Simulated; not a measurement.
# O8Mo2Hg2, PBE: a self-consistent calculation at fixed positions

Program: an electronic-structure code (development build), plane waves with its own PAW datasets. The cell is disordered. It was generated, and needn't be a real material.

## Input

Lengths are in Å, energies in eV and positions fractional. Keys for the starting density, mixing and convergence are left out.

```yaml
crystal:
  lattice:
    - [5.340658, 0.584903, -0.242226]
    - [0.397048, 5.317775, -0.123573]
    - [0.155899, 0.064119, 6.365399]
  atoms:
    - { symbol: O, position: [0.159595, 0.797093, 0.518419] }
    - { symbol: O, position: [0.409663, 0.537181, 0.673151] }
    - { symbol: O, position: [0.014855, 0.045415, 0.747885] }
    - { symbol: O, position: [0.288246, 0.156752, 0.544371] }
    - { symbol: O, position: [0.596194, 0.436601, 0.361232] }
    - { symbol: O, position: [0.485847, 0.711359, 0.078495] }
    - { symbol: O, position: [0.918156, 0.306058, 0.521534] }
    - { symbol: O, position: [0.383948, 0.902032, 0.792358] }
    - { symbol: Mo, position: [0.092638, 0.069792, 0.171314] }
    - { symbol: Mo, position: [0.96859, 0.588939, 0.884219] }
    - { symbol: Hg, position: [0.691259, 0.85344, 0.485617] }
    - { symbol: Hg, position: [0.554895, 0.25307, 0.974148] }
kpoints:
  mp_grid: { grid: [4, 4, 3], shift: [0.5, 0.5, 0.0] }
magnetization:
  spin_polarized: false
scf:
  occupations: { method: fermi_dirac }
  lower_state_search: "off"
hamiltonian:
  pseudopotentials: { kind: paw }
  xc: pbe
basis:
  ecutwfc: 420
```

## Result

- Free energy: -42041.2486 eV per cell, -3503.4374 eV per atom (its zero depends on the PAW datasets)
- Energy extrapolated to zero smearing: -42041.0123 eV per cell
- Valence electrons: 116
- k-points at the start of the run: 24
- Spin: not polarised

Electrons near each atom are the smooth valence density's integral over a sphere (radii in Å: O 0.95, Mo 1.40, Hg 1.40). The spheres may overlap, only waves up to 11 Å⁻¹ are summed, and the values aren't ionic charges.

| Atom | Electrons |
|---|---|
| O 1 | 5.27 |
| O 2 | 5.23 |
| O 3 | 5.26 |
| O 4 | 5.24 |
| O 5 | 5.22 |
| O 6 | 5.28 |
| O 7 | 5.23 |
| O 8 | 5.24 |
| Mo 9 | 11.88 |
| Mo 10 | 11.86 |
| Hg 11 | 18.33 |
| Hg 12 | 18.41 |

Long-wave Fourier components of the smooth valence density, as its integral over the cell times exp(-iG·r), in electrons:

| h k l | d, Å | Re | Im |
|---|---|---|---|
| 0 0 1 | 6.366 | -1.97 | 10.5 |
| 1 0 0 | 5.286 | -8.56 | 5.96 |
| 0 1 0 | 5.243 | 11.1 | -0.68 |
| 1 1 0 | 4.119 | 2.61 | -2.43 |
| 1 0 -1 | 4.103 | -8.39 | -6.71 |
| 0 1 -1 | 4.063 | -4.76 | -10.7 |
| 0 1 1 | 4.032 | -12.2 | -20.0 |
| 1 0 1 | 4.032 | -0.36 | -4.34 |
| 1 1 -1 | 3.490 | 16.7 | 12.3 |
| 1 1 1 | 3.427 | 1.90 | 2.38 |
| 1 -1 0 | 3.422 | 8.07 | -7.87 |
| 0 0 2 | 3.183 | 25.2 | 2.29 |
| 1 -1 -1 | 3.022 | -13.7 | -7.73 |
| 1 -1 1 | 3.006 | -8.89 | -29.2 |

This state isn't known to be the ground state.
